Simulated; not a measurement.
# Cs2Cl6Re, r2SCAN: a self-consistent calculation at fixed positions

Program: an electronic-structure code (development build), plane waves with its own PAW datasets. The cell is a slab in vacuum. It was generated, and needn't be a real material.

## Input

Lengths are in Å, energies in eV and positions fractional. Keys for the starting density, mixing and convergence are left out.

```yaml
crystal:
  lattice:
    - [7.667973, 0.0, 0.0]
    - [3.887237, 6.320454, 0.0]
    - [0.0, 0.0, 21.66290088]
  atoms:
    - { symbol: Cs, position: [0.38448, 0.366251, 0.46471988] }
    - { symbol: Cs, position: [0.038395, 0.045172, 0.59971928] }
    - { symbol: Cl, position: [0.356944, 0.888958, 0.4530431] }
    - { symbol: Cl, position: [0.506925, 0.531727, 0.60762411] }
    - { symbol: Cl, position: [0.058663, 0.54635, 0.59639114] }
    - { symbol: Cl, position: [0.881136, 0.909344, 0.45220041] }
    - { symbol: Cl, position: [0.876712, 0.354655, 0.46412039] }
    - { symbol: Cl, position: [0.557137, 0.070808, 0.60384751] }
    - { symbol: Re, position: [0.040531, 0.051061, 0.39237589] }
kpoints:
  mp_grid: { grid: [3, 3, 1], shift: [0.5, 0.5, 0.0] }
magnetization:
  spin_polarized: false
scf:
  occupations: { method: fermi_dirac }
  lower_state_search: "off"
hamiltonian:
  pseudopotentials: { kind: paw }
  xc: r2scan
efield:
  axis: 3
  dipole_correction: true
basis:
  ecutwfc: 500
```

## Result

- Free energy: -28757.5725 eV per cell, -3195.2858 eV per atom (its zero depends on the PAW datasets)
- Energy extrapolated to zero smearing: -28757.2984 eV per cell
- Valence electrons: 75
- k-points at the start of the run: 5
- Spin: not polarised

Electrons near each atom are the smooth valence density's integral over a sphere (radii in Å: Cs 1.40, Cl 1.28, Re 1.40). The spheres may overlap, only waves up to 11 Å⁻¹ are summed, and the values aren't ionic charges.

| Atom | Electrons |
|---|---|
| Cs 1 | 6.67 |
| Cs 2 | 6.67 |
| Cl 3 | 6.15 |
| Cl 4 | 6.00 |
| Cl 5 | 6.02 |
| Cl 6 | 6.18 |
| Cl 7 | 6.13 |
| Cl 8 | 6.00 |
| Re 9 | 13.24 |

Long-wave Fourier components of the smooth valence density, as its integral over the cell times exp(-iG·r), in electrons:

| h k l | d, Å | Re | Im |
|---|---|---|---|
| 0 0 1 | 21.663 | -63.7 | 1.04 |
| 0 0 2 | 10.832 | 35.6 | 0.50 |
| 0 0 3 | 7.221 | -3.77 | -5.44 |
| 1 1 0 | 6.580 | 15.9 | -3.13 |
| 1 0 0 | 6.532 | 12.8 | -5.41 |
| 0 1 0 | 6.321 | 13.6 | -8.09 |
| 1 1 1 | 6.296 | -18.8 | -3.37 |
| 1 1 -1 | 6.296 | -6.31 | 7.83 |
| 1 0 1 | 6.253 | -11.6 | -3.66 |
| 1 0 -1 | 6.253 | -8.79 | 12.5 |
| 0 1 1 | 6.067 | -12.3 | -1.73 |
| 0 1 -1 | 6.067 | -9.06 | 15.4 |
| 1 1 2 | 5.624 | 14.0 | 8.71 |
| 1 1 -2 | 5.624 | -5.05 | -8.90 |

This state isn't known to be the ground state.
